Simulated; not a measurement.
# Zr2Fe4, r2SCAN with spin-orbit coupling: a self-consistent calculation at fixed positions

Program: an electronic-structure code (development build), plane waves with its own PAW datasets. The cell is strained, with displaced atoms. It was generated, and needn't be a real material.

## Input

Lengths are in Å, energies in eV and positions fractional. Keys for the starting density, mixing and convergence are left out.

```yaml
crystal:
  lattice:
    - [-0.002596, 3.545398, 3.563327]
    - [3.544367, -0.001728, 3.562459]
    - [3.536251, 3.536414, 0.006388]
  atoms:
    - { symbol: Zr, position: [0.008612, 0.95855, 0.010223] }
    - { symbol: Zr, position: [0.283824, 0.219037, 0.261041] }
    - { symbol: Fe, position: [0.664253, 0.595477, 0.638869], spin: 4, spin_axis: [-0.00052, 0.70532, 0.70889] }
    - { symbol: Fe, position: [0.103982, 0.655349, 0.597036], spin: 4, spin_axis: [-0.00052, 0.70532, 0.70889] }
    - { symbol: Fe, position: [0.618731, 0.595255, 0.169109], spin: 4, spin_axis: [-0.00052, 0.70532, 0.70889] }
    - { symbol: Fe, position: [0.618186, 0.133831, 0.618038], spin: 4, spin_axis: [-0.00052, 0.70532, 0.70889] }
kpoints:
  mp_grid: { grid: [5, 5, 5], shift: [0.5, 0.5, 0.0] }
magnetization:
  noncollinear: true
  spin_orbit: true
scf:
  occupations: { method: fermi_dirac, width: 0.0183 }
hamiltonian:
  pseudopotentials: { kind: paw_fr }
  xc: r2scan
basis:
  ecutwfc: 500
```

## Result

- Free energy: -26319.0421 eV per cell, -4386.5070 eV per atom (its zero depends on the PAW datasets)
- Energy extrapolated to zero smearing: -26319.0403 eV per cell
- Valence electrons: 88
- k-points at the start of the run: 125
- Spin: spinor wavefunctions
- Total spin moment of the cell: about (0.0, 5.0, 5.0) μB

Electrons near each atom are the smooth valence density's integral over a sphere (radii in Å: Zr 1.40, Fe 1.40). The spheres may overlap, only waves up to 11 Å⁻¹ are summed, and the values aren't ionic charges. The spin moments are the program's own, under a smooth weight round each atom that overlaps its neighbours', so an atom can show some of a neighbour's spin and they needn't add up to the total.

| Atom | Electrons | Spin moment (x, y, z), μB |
|---|---|---|
| Zr 1 | 10.10 | 0.00, -0.41, -0.41 |
| Zr 2 | 10.09 | 0.00, -0.41, -0.41 |
| Fe 3 | 15.94 | 0.00, 1.64, 1.64 |
| Fe 4 | 15.98 | 0.00, 1.61, 1.62 |
| Fe 5 | 15.95 | 0.00, 1.65, 1.66 |
| Fe 6 | 15.94 | 0.00, 1.63, 1.64 |

Long-wave Fourier components of the smooth valence density, as its integral over the cell times exp(-iG·r), in electrons:

| h k l | d, Å | Re | Im |
|---|---|---|---|
| 1 0 0 | 4.101 | -9.48 | 13.0 |
| 0 1 0 | 4.100 | -11.2 | 10.3 |
| 1 1 1 | 4.097 | -7.86 | -12.0 |
| 0 0 1 | 4.087 | -15.3 | 6.62 |
| 1 1 0 | 3.560 | 2.80 | 1.91 |
| 1 0 1 | 3.542 | -3.64 | 0.93 |
| 0 1 1 | 3.542 | 2.24 | 0.50 |
| 2 1 1 | 2.513 | 10.2 | 1.07 |
| 1 2 1 | 2.513 | 8.80 | 2.84 |
| 1 0 -1 | 2.509 | 9.62 | -4.99 |
| 0 1 -1 | 2.508 | 8.95 | -1.77 |
| 1 -1 0 | 2.508 | 8.19 | -13.3 |
| 1 1 2 | 2.501 | 9.52 | 8.97 |
| 2 2 1 | 2.146 | 13.6 | -16.8 |

This state isn't known to be the ground state.
